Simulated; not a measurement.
# Sm2Bi2, PBE: a self-consistent calculation at fixed positions

Program: an electronic-structure code (development build), plane waves with its own PAW datasets. The cell is strained, with displaced atoms. It was generated, and needn't be a real material.

## Input

Lengths are in Å, energies in eV and positions fractional. Keys for the starting density, mixing and convergence are left out.

```yaml
crystal:
  lattice:
    - [-3.305771, 6.386027, 3.035747]
    - [3.169833, -0.061554, 3.022916]
    - [3.152186, 3.138175, -0.043907]
  atoms:
    - { symbol: Sm, position: [0.999027, 0.168956, 0.960767] }
    - { symbol: Sm, position: [0.533154, 0.535578, 0.948457] }
    - { symbol: Bi, position: [0.22991, 0.785732, 0.460129] }
    - { symbol: Bi, position: [0.757114, 0.266234, 0.532661] }
kpoints:
  mp_grid: { grid: [3, 5, 5], shift: [0.0, 0.0, 0.5] }
magnetization:
  spin_polarized: false
scf:
  occupations: { method: gaussian, width: 0.1013 }
  lower_state_search: "off"
hamiltonian:
  pseudopotentials: { kind: paw }
  xc: pbe
basis:
  ecutwfc: 420
```

## Result

- Free energy: -41274.1524 eV per cell, -10318.5381 eV per atom (its zero depends on the PAW datasets)
- Energy extrapolated to zero smearing: -41273.9997 eV per cell
- Valence electrons: 62
- k-points at the start of the run: 38
- Spin: not polarised

Electrons near each atom are the smooth valence density's integral over a sphere (radii in Å: Sm 1.40, Bi 1.40). The spheres may overlap, only waves up to 11 Å⁻¹ are summed, and the values aren't ionic charges.

| Atom | Electrons |
|---|---|
| Sm 1 | 13.89 |
| Sm 2 | 13.72 |
| Bi 3 | 13.11 |
| Bi 4 | 13.19 |

Long-wave Fourier components of the smooth valence density, as its integral over the cell times exp(-iG·r), in electrons:

| h k l | d, Å | Re | Im |
|---|---|---|---|
| 1 0 0 | 7.322 | 2.60 | 3.09 |
| 1 0 1 | 3.813 | -6.38 | 1.04 |
| 0 1 1 | 3.784 | 0.03 | -9.23 |
| 0 1 0 | 3.709 | -3.88 | -7.02 |
| 2 0 0 | 3.661 | 0.72 | -5.59 |
| 1 -1 0 | 3.651 | -3.46 | 5.29 |
| 0 0 1 | 3.627 | 0.96 | 5.36 |
| 1 1 1 | 3.559 | -1.20 | -6.57 |
| 1 -1 -1 | 3.194 | 31.6 | 6.97 |
| 2 0 1 | 3.180 | 33.4 | 3.09 |
| 1 1 0 | 3.048 | 28.1 | -13.2 |
| 2 -1 0 | 2.953 | -7.80 | 8.32 |
| 1 0 -1 | 2.881 | 3.01 | 2.25 |
| 2 1 1 | 2.824 | -6.99 | -3.06 |

This state isn't known to be the ground state.
